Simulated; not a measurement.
# Si2Pt2La, PBE: a self-consistent calculation at fixed positions

Program: an electronic-structure code (development build), plane waves with its own PAW datasets. The cell is strained, with displaced atoms. It was generated, and needn't be a real material.

## Input

Lengths are in Å, energies in eV and positions fractional. Keys for the starting density, mixing and convergence are left out.

```yaml
crystal:
  lattice:
    - [0.027849, 4.223341, -0.004329]
    - [4.25222, 0.027849, 0.017382]
    - [2.120111, 2.130557, -4.937905]
  atoms:
    - { symbol: Si, position: [0.389909, 0.389135, 0.247127] }
    - { symbol: Si, position: [0.633092, 0.627446, 0.753231] }
    - { symbol: Pt, position: [0.752062, 0.244415, 0.505607] }
    - { symbol: Pt, position: [0.251413, 0.750307, 0.498788] }
    - { symbol: La, position: [0.001347, 0.001844, 0.999375] }
kpoints:
  mp_grid: { grid: [5, 5, 4], shift: [0.0, 0.0, 0.0] }
magnetization:
  spin_polarized: false
scf:
  occupations: { method: fermi_dirac }
  lower_state_search: "off"
hamiltonian:
  pseudopotentials: { kind: paw }
  xc: pbe
basis:
  ecutwfc: 420
```

## Result

- Free energy: -32572.7812 eV per cell, -6514.5562 eV per atom (its zero depends on the PAW datasets)
- Energy extrapolated to zero smearing: -32572.7344 eV per cell
- Valence electrons: 55
- k-points at the start of the run: 51
- Spin: not polarised

Electrons near each atom are the smooth valence density's integral over a sphere (radii in Å: Si 1.40, Pt 1.40, La 1.40). The spheres may overlap, only waves up to 11 Å⁻¹ are summed, and the values aren't ionic charges.

| Atom | Electrons |
|---|---|
| Si 1 | 3.79 |
| Si 2 | 3.81 |
| Pt 3 | 17.23 |
| Pt 4 | 17.23 |
| La 5 | 8.27 |

Long-wave Fourier components of the smooth valence density, as its integral over the cell times exp(-iG·r), in electrons:

| h k l | d, Å | Re | Im |
|---|---|---|---|
| 0 0 1 | 4.944 | -22.1 | 0.44 |
| 0 1 0 | 3.918 | 3.54 | 0.09 |
| 0 1 1 | 3.895 | 3.26 | 0.10 |
| 1 0 1 | 3.887 | 2.52 | 0.19 |
| 1 0 0 | 3.881 | 3.13 | 0.15 |
| 1 1 1 | 3.016 | -15.7 | -0.19 |
| 1 -1 0 | 2.977 | -15.6 | 0.57 |
| 0 1 -1 | 2.615 | 3.14 | -0.12 |
| 1 0 2 | 2.601 | 4.71 | -0.10 |
| 1 0 -1 | 2.596 | 4.19 | -0.10 |
| 0 1 2 | 2.595 | 3.40 | -0.06 |
| 1 1 0 | 2.580 | 21.5 | 0.05 |
| 1 1 2 | 2.570 | 21.3 | -0.42 |
| 1 -1 1 | 2.558 | 21.2 | -0.74 |

This state isn't known to be the ground state.
